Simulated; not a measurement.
# Se8C2Ag6, a composed functional: a self-consistent calculation at fixed positions

Program: an electronic-structure code (development build), plane waves with its own PAW datasets. The cell is a known structure type with other elements put in, at an estimated volume. It was generated, and needn't be a real material.

## Input

Lengths are in Å, energies in eV and positions fractional. Keys for the starting density, mixing and convergence are left out.

```yaml
crystal:
  lattice:
    - [7.63651, 0.0, 0.0]
    - [0.0, 6.614534, 0.0]
    - [0.0, 0.0, 6.335453]
  atoms:
    - { symbol: Se, position: [0.5, 0.35974, 0.13075] }
    - { symbol: Se, position: [0.0, 0.64026, 0.63075] }
    - { symbol: Se, position: [0.2565, 0.13423, 0.63259] }
    - { symbol: Se, position: [0.2435, 0.86577, 0.13259] }
    - { symbol: Se, position: [0.7435, 0.13423, 0.63259] }
    - { symbol: Se, position: [0.7565, 0.86577, 0.13259] }
    - { symbol: C, position: [0.5, 0.67035, 0.9906] }
    - { symbol: C, position: [0.0, 0.32965, 0.4906] }
    - { symbol: Ag, position: [0.5, 0.35189, 0.49937] }
    - { symbol: Ag, position: [0.0, 0.64811, 0.99937] }
    - { symbol: Se, position: [0.5, 0.68123, 0.65521] }
    - { symbol: Se, position: [0.0, 0.31877, 0.15521] }
    - { symbol: Ag, position: [0.2536, 0.17207, 0.9864] }
    - { symbol: Ag, position: [0.2464, 0.82793, 0.4864] }
    - { symbol: Ag, position: [0.7464, 0.17207, 0.9864] }
    - { symbol: Ag, position: [0.7536, 0.82793, 0.4864] }
kpoints:
  mp_grid: { grid: [3, 3, 3], shift: [0.5, 0.5, 0.0] }
magnetization:
  spin_polarized: false
scf:
  occupations: { method: fermi_dirac }
  lower_state_search: "off"
hamiltonian:
  pseudopotentials: { kind: paw }
  xc: { exchange: r2scan, correlation: pbesol }
basis:
  ecutwfc: 500
```

## Result

- Free energy: -90038.0936 eV per cell, -5627.3808 eV per atom (its zero depends on the PAW datasets)
- Energy extrapolated to zero smearing: -90037.9958 eV per cell
- Valence electrons: 250
- k-points at the start of the run: 8
- Spin: not polarised

Electrons near each atom are the smooth valence density's integral over a sphere (radii in Å: Se 1.40, C 1.06, Ag 1.40). The spheres may overlap, only waves up to 11 Å⁻¹ are summed, and the values aren't ionic charges.

| Atom | Electrons |
|---|---|
| Se 1 | 15.28 |
| Se 2 | 15.28 |
| Se 3 | 15.41 |
| Se 4 | 15.41 |
| Se 5 | 15.41 |
| Se 6 | 15.41 |
| C 7 | 3.23 |
| C 8 | 3.23 |
| Ag 9 | 18.39 |
| Ag 10 | 18.39 |
| Se 11 | 15.33 |
| Se 12 | 15.33 |
| Ag 13 | 18.65 |
| Ag 14 | 18.65 |
| Ag 15 | 18.65 |
| Ag 16 | 18.65 |

Long-wave Fourier components of the smooth valence density, as its integral over the cell times exp(-iG·r), in electrons:

| h k l | d, Å | Re | Im |
|---|---|---|---|
| 0 1 0 | 6.614 | 16.5 | 0.00 |
| 1 1 0 | 5.000 | 0.00 | 19.6 |
| 1 -1 0 | 5.000 | 0.00 | -19.6 |
| 1 0 1 | 4.876 | 22.5 | -4.54 |
| 1 0 -1 | 4.876 | 22.5 | 4.54 |
| 0 1 1 | 4.575 | -1.24 | -25.3 |
| 0 1 -1 | 4.575 | 1.24 | -25.3 |
| 1 1 1 | 3.925 | -9.73 | -3.92 |
| 1 1 -1 | 3.925 | -9.73 | 3.92 |
| 1 -1 1 | 3.925 | -9.73 | -3.92 |
| 1 -1 -1 | 3.925 | -9.73 | 3.92 |
| 2 0 0 | 3.818 | -23.6 | 0.00 |
| 0 2 0 | 3.307 | -65.0 | 0.00 |
| 2 1 0 | 3.307 | -98.5 | 0.00 |

This state isn't known to be the ground state.
